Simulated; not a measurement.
# N4Nb, a composed functional: a self-consistent calculation at fixed positions

Program: an electronic-structure code (development build), plane waves with its own PAW datasets. The system is an isolated atom, molecule or cluster in a periodic box.

## Input

Lengths are in Å, energies in eV and positions fractional. Keys for the starting density, mixing and convergence are left out.

```yaml
crystal:
  lattice:
    - [12.799021, 0.0, 0.0]
    - [0.0, 12.761371, 0.0]
    - [0.0, 0.0, 12.624035]
  atoms:
    - { symbol: "N", position: [0.588985568, 0.39641604, 0.449130919] }
    - { symbol: Nb, position: [0.518857344, 0.504110665, 0.519234432], spin: 1 }
    - { symbol: "N", position: [0.395249934, 0.50651873, 0.596557213] }
    - { symbol: "N", position: [0.502538789, 0.60358396, 0.400728612] }
    - { symbol: "N", position: [0.604750066, 0.574465901, 0.599271388] }
kpoints:
  mp_grid: { grid: [1, 1, 1], shift: [0, 0, 0] }
magnetization:
  spin_polarized: true
scf:
  occupations: { method: gaussian, width: 0.0204 }
hamiltonian:
  pseudopotentials: { kind: paw }
  xc:
    exchange: pbe
    correlation: pbe
    exx: { coeff: 0.372, omega: 0.257 }
basis:
  ecutwfc: 420
```

## Result

- Free energy: -6076.7709 eV per cell, -1215.3542 eV per atom (its zero depends on the PAW datasets)
- Valence electrons: 33
- k-points at the start of the run: 1
- Spin: collinear
- Total spin moment of the cell: about -7.0 μB

Electrons near each atom are the smooth valence density's integral over a sphere (radii in Å: N 1.02, Nb 1.40). The spheres may overlap, only waves up to 11 Å⁻¹ are summed, and the values aren't ionic charges. The spin moments are the program's own, from other spheres that don't overlap.

| Atom | Electrons | Spin moment, μB |
|---|---|---|
| N 1 | 4.49 | -1.47 |
| Nb 2 | 12.84 | 0.25 |
| N 3 | 4.50 | -1.45 |
| N 4 | 4.35 | -1.70 |
| N 5 | 4.70 | -1.10 |

Long-wave Fourier components of the smooth valence density, as its integral over the cell times exp(-iG·r), in electrons:

| h k l | d, Å | Re | Im |
|---|---|---|---|
| 1 0 0 | 12.799 | -29.0 | 4.21 |
| 0 1 0 | 12.761 | -29.4 | 2.81 |
| 0 0 1 | 12.624 | -28.8 | 2.79 |
| 1 1 0 | 9.037 | 26.1 | -5.88 |
| 1 -1 0 | 9.037 | 25.6 | -0.54 |
| 1 0 1 | 8.988 | 26.1 | -5.62 |
| 1 0 -1 | 8.988 | 24.9 | -2.15 |
| 0 1 1 | 8.975 | 25.1 | -5.16 |
| 0 1 -1 | 8.975 | 26.4 | 1.41 |
| 1 1 1 | 7.348 | -23.6 | 5.93 |
| 1 1 -1 | 7.348 | -22.8 | 3.76 |
| 1 -1 1 | 7.348 | -23.3 | 4.61 |
| 1 -1 -1 | 7.348 | -21.5 | -2.25 |
| 2 0 0 | 6.399 | 19.3 | -6.93 |

This state isn't known to be the ground state.
